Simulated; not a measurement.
# O2AlAsC2H6, r2SCAN: a self-consistent calculation at fixed positions

Program: an electronic-structure code (development build), plane waves with its own PAW datasets. The system is an isolated atom, molecule or cluster in a periodic box.

## Input

Lengths are in Å, energies in eV and positions fractional. Keys for the starting density, mixing and convergence are left out.

```yaml
crystal:
  lattice:
    - [15.73279, 0.0, 0.0]
    - [0.0, 14.068655, 0.0]
    - [0.0, 0.0, 15.72349]
  atoms:
    - { symbol: O, position: [0.5080158, 0.461915596, 0.621577201] }
    - { symbol: Al, position: [0.589895597, 0.450405072, 0.524661633] }
    - { symbol: O, position: [0.577288408, 0.530137312, 0.439002081] }
    - { symbol: As, position: [0.483053465, 0.49312587, 0.37767151] }
    - { symbol: C, position: [0.39448023, 0.564041446, 0.369793481] }
    - { symbol: C, position: [0.46262814, 0.538993314, 0.621316703] }
    - { symbol: H, position: [0.663448358, 0.376361237, 0.535719779] }
    - { symbol: H, position: [0.336551642, 0.529953225, 0.336750709] }
    - { symbol: H, position: [0.390412173, 0.623638763, 0.405939899] }
    - { symbol: H, position: [0.424118731, 0.545411438, 0.663249291] }
    - { symbol: H, position: [0.512089026, 0.610567823, 0.620712158] }
    - { symbol: H, position: [0.429608608, 0.549822082, 0.558004887] }
kpoints:
  mp_grid: { grid: [1, 1, 1], shift: [0.0, 0.0, 0.0] }
magnetization:
  spin_polarized: false
scf:
  occupations: { method: fermi_dirac, width: 0.0679 }
  lower_state_search: "off"
hamiltonian:
  pseudopotentials: { kind: paw }
  xc: r2scan
basis:
  ecutwfc: 500
```

## Result

- Free energy: -7137.0827 eV per cell, -594.7569 eV per atom (its zero depends on the PAW datasets)
- Energy extrapolated to zero smearing: -7137.0827 eV per cell
- Valence electrons: 44
- k-points at the start of the run: 1
- Spin: not polarised

Electrons near each atom are the smooth valence density's integral over a sphere (radii in Å: O 0.95, Al 1.40, As 1.40, C 1.06, H 0.66). The spheres may overlap, only waves up to 11 Å⁻¹ are summed, and the values aren't ionic charges.

| Atom | Electrons |
|---|---|
| O 1 | 5.96 |
| Al 2 | 2.64 |
| O 3 | 5.74 |
| As 4 | 14.68 |
| C 5 | 4.36 |
| C 6 | 5.14 |
| H 7 | 0.68 |
| H 8 | 0.77 |
| H 9 | 0.96 |
| H 10 | 1.18 |
| H 11 | 0.73 |
| H 12 | 0.86 |

Long-wave Fourier components of the smooth valence density, as its integral over the cell times exp(-iG·r), in electrons:

| h k l | d, Å | Re | Im |
|---|---|---|---|
| 1 0 0 | 15.733 | -39.7 | -1.70 |
| 0 0 1 | 15.723 | -33.0 | -7.28 |
| 0 1 0 | 14.069 | -41.2 | 2.08 |
| 1 0 1 | 11.121 | 27.4 | 6.03 |
| 1 0 -1 | 11.121 | 31.9 | -6.18 |
| 1 1 0 | 10.487 | 39.7 | -0.12 |
| 1 -1 0 | 10.487 | 34.9 | 3.45 |
| 0 1 1 | 10.485 | 32.4 | 5.82 |
| 0 1 -1 | 10.485 | 29.3 | -8.54 |
| 1 1 1 | 8.725 | -28.8 | -5.11 |
| 1 1 -1 | 8.725 | -30.6 | 7.59 |
| 1 -1 1 | 8.725 | -23.2 | -7.10 |
| 1 -1 -1 | 8.725 | -29.0 | 4.53 |
| 2 0 0 | 7.866 | 29.3 | 3.04 |

This state isn't known to be the ground state.
